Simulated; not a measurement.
# Te2Zn2, PBEsol: a self-consistent calculation at fixed positions

Program: an electronic-structure code (development build), plane waves with its own PAW datasets. The cell is strained, with displaced atoms. It was generated, and needn't be a real material.

## Input

Lengths are in Å, energies in eV and positions fractional. Keys for the starting density, mixing and convergence are left out.

```yaml
crystal:
  lattice:
    - [-3.050764, 0.076705, 3.115453]
    - [2.993222, 0.073095, 3.057911]
    - [-0.00361, 5.792916, 0.1498]
  atoms:
    - { symbol: Te, position: [0.985746, 0.998447, 0.98473] }
    - { symbol: Te, position: [0.489313, 0.48628, 0.520002] }
    - { symbol: Zn, position: [0.001641, 0.976322, 0.499963] }
    - { symbol: Zn, position: [0.511512, 0.518053, 0.982993] }
kpoints:
  mp_grid: { grid: [4, 4, 3], shift: [0.5, 0.5, 0.0] }
magnetization:
  spin_polarized: false
scf:
  occupations: { method: fermi_dirac }
  lower_state_search: "off"
hamiltonian:
  pseudopotentials: { kind: paw }
  xc: pbesol
basis:
  ecutwfc: 420
```

## Result

- Free energy: -20365.0414 eV per cell, -5091.2604 eV per atom (its zero depends on the PAW datasets)
- Energy extrapolated to zero smearing: -20365.0126 eV per cell
- Valence electrons: 56
- k-points at the start of the run: 24
- Spin: not polarised

Electrons near each atom are the smooth valence density's integral over a sphere (radii in Å: Te 1.40, Zn 1.40). The spheres may overlap, only waves up to 11 Å⁻¹ are summed, and the values aren't ionic charges.

| Atom | Electrons |
|---|---|
| Te 1 | 14.02 |
| Te 2 | 14.05 |
| Zn 3 | 10.92 |
| Zn 4 | 10.95 |

Long-wave Fourier components of the smooth valence density, as the integral over the cell of the density times exp(-iG·r), in electrons:

| h k l | d, Å | Re | Im |
|---|---|---|---|
| 0 0 1 | 5.788 | -0.02 | 4.14 |
| 1 0 0 | 4.357 | 0.00 | 0.89 |
| 0 1 0 | 4.276 | 0.00 | 1.66 |
| 1 0 1 | 3.542 | 3.00 | 1.13 |
| 0 1 1 | 3.497 | 3.13 | -0.59 |
| 1 0 -1 | 3.423 | 2.90 | 3.65 |
| 0 1 -1 | 3.384 | 2.90 | 1.93 |
| 1 1 0 | 3.083 | 35.7 | 2.00 |
| 1 -1 0 | 3.022 | 35.4 | -0.42 |
| 0 0 2 | 2.894 | 33.9 | 1.23 |
| 1 1 1 | 2.780 | -0.12 | -0.25 |
| 1 -1 1 | 2.679 | -0.03 | 5.14 |
| 1 -1 -1 | 2.678 | 0.13 | -0.36 |
| 1 1 -1 | 2.666 | 0.07 | -5.68 |

This state isn't known to be the ground state.
